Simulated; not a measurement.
# SnNbRhMo2Zn2O8, r2SCAN: a self-consistent calculation at fixed positions

Program: an electronic-structure code (development build), plane waves with its own PAW datasets. The cell is a stack of two films. It was generated, and needn't be a real material.

## Input

Lengths are in Å, energies in eV and positions fractional. Keys for the starting density, mixing and convergence are left out.

```yaml
crystal:
  lattice:
    - [6.071569, -0.060195, -0.039884]
    - [-0.046817, 4.658878, -0.002173]
    - [-0.051513, -0.003609, 7.916535]
  atoms:
    - { symbol: Sn, position: [0.585783, 0.267531, 0.134677] }
    - { symbol: Nb, position: [0.341128, 0.765284, 0.138918] }
    - { symbol: Rh, position: [0.840727, 0.768551, 0.135698] }
    - { symbol: Mo, position: [0.693716, 0.960985, 0.717069] }
    - { symbol: Mo, position: [0.073263, 0.477217, 0.712824] }
    - { symbol: Zn, position: [0.568827, 0.468535, 0.402849] }
    - { symbol: Zn, position: [0.187852, 0.971147, 0.396481] }
    - { symbol: O, position: [0.504105, 0.120292, 0.86876] }
    - { symbol: O, position: [0.512845, 0.820537, 0.55481] }
    - { symbol: O, position: [0.255057, 0.314268, 0.551863] }
    - { symbol: O, position: [0.270177, 0.613027, 0.874163] }
    - { symbol: O, position: [0.784288, 0.277663, 0.588094] }
    - { symbol: O, position: [0.778272, 0.639854, 0.850063] }
    - { symbol: O, position: [0.98709, 0.139899, 0.852426] }
    - { symbol: O, position: [0.990999, 0.769546, 0.571785] }
kpoints:
  mp_grid: { grid: [3, 4, 3], shift: [0.5, 0.5, 0.0] }
magnetization:
  spin_polarized: false
scf:
  occupations: { method: fermi_dirac }
  lower_state_search: "off"
hamiltonian:
  pseudopotentials: { kind: paw }
  xc: r2scan
basis:
  ecutwfc: 500
```

## Result

- Free energy: -38147.8526 eV per cell, -2543.1902 eV per atom (its zero depends on the PAW datasets)
- Energy extrapolated to zero smearing: -38147.7417 eV per cell
- Valence electrons: 144
- k-points at the start of the run: 18
- Spin: not polarised

Electrons near each atom are the smooth valence density's integral over a sphere (radii in Å: Sn 1.40, Nb 1.40, Rh 1.40, Mo 1.40, Zn 1.40, O 0.95). The spheres may overlap, only waves up to 11 Å⁻¹ are summed, and the values aren't ionic charges.

| Atom | Electrons |
|---|---|
| Sn 1 | 12.43 |
| Nb 2 | 11.14 |
| Rh 3 | 15.92 |
| Mo 4 | 13.62 |
| Mo 5 | 13.43 |
| Zn 6 | 11.34 |
| Zn 7 | 11.36 |
| O 8 | 5.67 |
| O 9 | 5.75 |
| O 10 | 5.69 |
| O 11 | 5.67 |
| O 12 | 5.76 |
| O 13 | 5.68 |
| O 14 | 5.62 |
| O 15 | 5.77 |

Long-wave Fourier components of the smooth valence density, as its integral over the cell times exp(-iG·r), in electrons:

| h k l | d, Å | Re | Im |
|---|---|---|---|
| 0 0 1 | 7.916 | -3.51 | 7.95 |
| 1 0 0 | 6.070 | -5.88 | 11.2 |
| 1 0 -1 | 4.848 | 1.20 | -6.73 |
| 1 0 1 | 4.787 | -6.28 | 24.6 |
| 0 1 0 | 4.658 | 0.99 | 13.1 |
| 0 1 -1 | 4.017 | -7.43 | 8.61 |
| 0 1 1 | 4.013 | 9.71 | 5.52 |
| 0 0 2 | 3.958 | -6.09 | -15.8 |
| 1 -1 0 | 3.732 | -0.46 | -8.00 |
| 1 1 0 | 3.660 | 0.32 | 12.0 |
| 1 -1 -1 | 3.385 | 23.8 | 14.9 |
| 1 -1 1 | 3.366 | -34.4 | -12.8 |
| 1 0 -2 | 3.336 | -21.8 | -5.58 |
| 1 1 -1 | 3.333 | 3.40 | 34.4 |

This state isn't known to be the ground state.
